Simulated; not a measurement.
# Cs2InAgCl6, r2SCAN with spin-orbit coupling: a self-consistent calculation at fixed positions

Program: an electronic-structure code (development build), plane waves with its own PAW datasets. The cell matches entry 1546186 of the Crystallography Open Database, at 1.014 times its volume per atom.

## Input

Lengths are in Å, energies in eV and positions fractional. Keys for the starting density, mixing and convergence are left out.

```yaml
crystal:
  lattice:
    - [0.0, 5.257928, 5.257928]
    - [5.257928, 0.0, 5.257928]
    - [5.257928, 5.257928, 0.0]
  atoms:
    - { symbol: Cs, position: [0.25, 0.25, 0.25] }
    - { symbol: Cs, position: [0.75, 0.75, 0.75] }
    - { symbol: In, position: [0.0, 0.0, 0.0] }
    - { symbol: Ag, position: [0.5, 0.5, 0.5] }
    - { symbol: Cl, position: [0.76021, 0.23979, 0.23979] }
    - { symbol: Cl, position: [0.23979, 0.76021, 0.23979] }
    - { symbol: Cl, position: [0.23979, 0.76021, 0.76021] }
    - { symbol: Cl, position: [0.76021, 0.23979, 0.76021] }
    - { symbol: Cl, position: [0.23979, 0.23979, 0.76021] }
    - { symbol: Cl, position: [0.76021, 0.76021, 0.23979] }
kpoints:
  mp_grid: { grid: [3, 3, 3], shift: [0.0, 0.0, 0.0] }
magnetization:
  noncollinear: true
  spin_orbit: true
scf:
  occupations: { method: fermi_dirac }
hamiltonian:
  pseudopotentials: { kind: paw_fr }
  xc: r2scan
basis:
  ecutwfc: 500
```

## Result

- Free energy: -31060.4211 eV per cell, -3106.0421 eV per atom (its zero depends on the PAW datasets)
- Energy extrapolated to zero smearing: -31060.4211 eV per cell
- Valence electrons: 92
- k-points at the start of the run: 4
- Spin: spinor wavefunctions, with every site's spin moment under 0.01 μB

Electrons near each atom are the smooth valence density's integral over a sphere (radii in Å: Cs 1.40, In 1.40, Ag 1.40, Cl 1.28). The spheres may overlap, only waves up to 11 Å⁻¹ are summed, and the values aren't ionic charges.

| Atom | Electrons |
|---|---|
| Cs 1 | 6.67 |
| Cs 2 | 6.67 |
| In 3 | 11.35 |
| Ag 4 | 17.84 |
| Cl 5 | 6.25 |
| Cl 6 | 6.25 |
| Cl 7 | 6.25 |
| Cl 8 | 6.25 |
| Cl 9 | 6.25 |
| Cl 10 | 6.25 |

Long-wave Fourier components of the smooth valence density, as its integral over the cell times exp(-iG·r), in electrons:

| h k l | d, Å | Re | Im |
|---|---|---|---|
| 0 0 1 | 6.071 | -3.72 | 0.00 |
| 0 1 0 | 6.071 | -3.72 | 0.00 |
| 1 0 0 | 6.071 | -3.72 | 0.00 |
| 1 1 1 | 6.071 | -3.72 | 0.00 |
| 0 1 1 | 5.258 | 26.1 | 0.00 |
| 1 0 1 | 5.258 | 26.1 | 0.00 |
| 1 1 0 | 5.258 | 26.1 | 0.00 |
| 0 1 -1 | 3.718 | 22.6 | 0.00 |
| 1 0 -1 | 3.718 | 22.6 | 0.00 |
| 1 1 2 | 3.718 | 22.6 | 0.00 |
| 1 2 1 | 3.718 | 22.6 | 0.00 |
| 1 -1 0 | 3.718 | 22.6 | 0.00 |
| 2 1 1 | 3.718 | 22.6 | 0.00 |
| 0 1 2 | 3.171 | -5.84 | 0.00 |

This state isn't known to be the ground state.
